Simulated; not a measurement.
# Nb4Ir4Ge4, PBE: a self-consistent calculation at fixed positions

Program: an electronic-structure code (development build), plane waves with its own PAW datasets. The cell is strained, with displaced atoms. It was generated, and needn't be a real material.

## Input

Lengths are in Å, energies in eV and positions fractional. Keys for the starting density, mixing and convergence are left out.

```yaml
crystal:
  lattice:
    - [6.552501, -0.01192, -0.164977]
    - [-0.007188, 3.958013, -0.093696]
    - [-0.189419, -0.178411, 7.485137]
  atoms:
    - { symbol: Nb, position: [0.009211, 0.231275, 0.686337] }
    - { symbol: Nb, position: [0.518036, 0.751507, 0.177047] }
    - { symbol: Nb, position: [0.44285, 0.263058, 0.820986] }
    - { symbol: Nb, position: [0.025487, 0.790981, 0.367913] }
    - { symbol: Ir, position: [0.369751, 0.285893, 0.451538] }
    - { symbol: Ir, position: [0.142203, 0.623989, 0.933761] }
    - { symbol: Ir, position: [0.89899, 0.238618, 0.067904] }
    - { symbol: Ir, position: [0.62677, 0.74652, 0.565637] }
    - { symbol: Ge, position: [0.718246, 0.321341, 0.376185] }
    - { symbol: Ge, position: [0.777361, 0.835702, 0.899711] }
    - { symbol: Ge, position: [0.263703, 0.227738, 0.11482] }
    - { symbol: Ge, position: [0.282972, 0.737422, 0.680959] }
kpoints:
  mp_grid: { grid: [3, 5, 3], shift: [0.0, 0.5, 0.0] }
magnetization:
  spin_polarized: false
scf:
  occupations: { method: fermi_dirac }
  lower_state_search: "off"
hamiltonian:
  pseudopotentials: { kind: paw }
  xc: pbe
basis:
  ecutwfc: 420
```

## Result

- Free energy: -83129.7954 eV per cell, -6927.4830 eV per atom (its zero depends on the PAW datasets)
- Energy extrapolated to zero smearing: -83129.6749 eV per cell
- Valence electrons: 176
- k-points at the start of the run: 23
- Spin: not polarised

Electrons near each atom are the smooth valence density's integral over a sphere (radii in Å: Nb 1.40, Ir 1.40, Ge 1.40). The spheres may overlap, only waves up to 11 Å⁻¹ are summed, and the values aren't ionic charges.

| Atom | Electrons |
|---|---|
| Nb 1 | 11.40 |
| Nb 2 | 11.30 |
| Nb 3 | 11.63 |
| Nb 4 | 11.10 |
| Ir 5 | 16.21 |
| Ir 6 | 16.69 |
| Ir 7 | 16.41 |
| Ir 8 | 16.22 |
| Ge 9 | 13.67 |
| Ge 10 | 13.72 |
| Ge 11 | 13.83 |
| Ge 12 | 14.10 |

Long-wave Fourier components of the smooth valence density, as the integral over the cell of the density times exp(-iG·r), in electrons:

| h k l | d, Å | Re | Im |
|---|---|---|---|
| 0 0 1 | 7.472 | 2.61 | 5.35 |
| 1 0 0 | 6.546 | -2.73 | -8.26 |
| 1 0 -1 | 5.052 | 12.2 | -5.96 |
| 1 0 1 | 4.805 | 28.6 | -2.81 |
| 0 1 0 | 3.955 | -6.80 | -4.03 |
| 0 0 2 | 3.736 | 14.8 | 2.18 |
| 0 1 -1 | 3.566 | 20.2 | -3.52 |
| 0 1 1 | 3.428 | -14.0 | -2.67 |
| 1 -1 0 | 3.393 | 8.61 | 11.5 |
| 1 1 0 | 3.377 | -3.01 | 5.27 |
| 1 0 -2 | 3.318 | 16.1 | 3.03 |
| 2 0 0 | 3.273 | -11.1 | 5.17 |
| 1 0 2 | 3.176 | -8.51 | 11.4 |
| 1 1 -1 | 3.157 | -0.63 | 8.24 |

This state isn't known to be the ground state.
